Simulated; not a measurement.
# Ge2Se2Ni3, PBE: a self-consistent calculation at fixed positions

Program: an electronic-structure code (development build), plane waves with its own PAW datasets. The cell is a known structure type with other elements put in, at an estimated volume. It was generated, and needn't be a real material.

## Input

Lengths are in Å, energies in eV and positions fractional. Keys for the starting density, mixing and convergence are left out.

```yaml
crystal:
  lattice:
    - [5.321561, 0.0, 0.0]
    - [2.605901, 4.639862, 0.0]
    - [2.605901, 1.525202, 4.382016]
  atoms:
    - { symbol: Ge, position: [0.5, 0.5, 0.5] }
    - { symbol: Se, position: [0.215, 0.215, 0.215] }
    - { symbol: Se, position: [0.785, 0.785, 0.785] }
    - { symbol: Ge, position: [0.0, 0.0, 0.0] }
    - { symbol: Ni, position: [0.0, 0.5, 0.5] }
    - { symbol: Ni, position: [0.5, 0.0, 0.5] }
    - { symbol: Ni, position: [0.5, 0.5, 0.0] }
kpoints:
  mp_grid: { grid: [4, 4, 4], shift: [0.5, 0.5, 0.5] }
magnetization:
  spin_polarized: false
scf:
  occupations: { method: fermi_dirac }
  lower_state_search: "off"
hamiltonian:
  pseudopotentials: { kind: paw }
  xc: pbe
basis:
  ecutwfc: 420
```

## Result

- Free energy: -37048.1037 eV per cell, -5292.5862 eV per atom (its zero depends on the PAW datasets)
- Energy extrapolated to zero smearing: -37048.0408 eV per cell
- Valence electrons: 114
- k-points at the start of the run: 10
- Spin: not polarised

Electrons near each atom are the smooth valence density's integral over a sphere (radii in Å: Ge 1.40, Se 1.40, Ni 1.38). The spheres may overlap, only waves up to 11 Å⁻¹ are summed, and the values aren't ionic charges.

| Atom | Electrons |
|---|---|
| Ge 1 | 12.77 |
| Se 2 | 15.54 |
| Se 3 | 15.54 |
| Ge 4 | 12.76 |
| Ni 5 | 18.15 |
| Ni 6 | 18.15 |
| Ni 7 | 18.15 |

Long-wave Fourier components of the smooth valence density, as its integral over the cell times exp(-iG·r), in electrons:

| h k l | d, Å | Re | Im |
|---|---|---|---|
| 0 1 0 | 4.382 | -9.92 | 0.00 |
| 1 0 0 | 4.382 | -9.92 | 0.00 |
| 0 0 1 | 4.382 | -9.92 | 0.00 |
| 1 1 1 | 4.323 | 30.8 | 0.00 |
| 0 1 1 | 3.782 | -15.7 | 0.00 |
| 1 0 1 | 3.782 | -15.7 | 0.00 |
| 1 1 0 | 3.782 | -15.7 | 0.00 |
| 1 -1 0 | 2.688 | 25.2 | 0.00 |
| 0 1 -1 | 2.688 | 25.2 | 0.00 |
| 1 0 -1 | 2.688 | 25.2 | 0.00 |
| 1 2 1 | 2.660 | 17.8 | 0.00 |
| 1 1 2 | 2.660 | 17.8 | 0.00 |
| 2 1 1 | 2.660 | 17.8 | 0.00 |
| 1 -1 -1 | 2.291 | 38.7 | 0.00 |

This state isn't known to be the ground state.
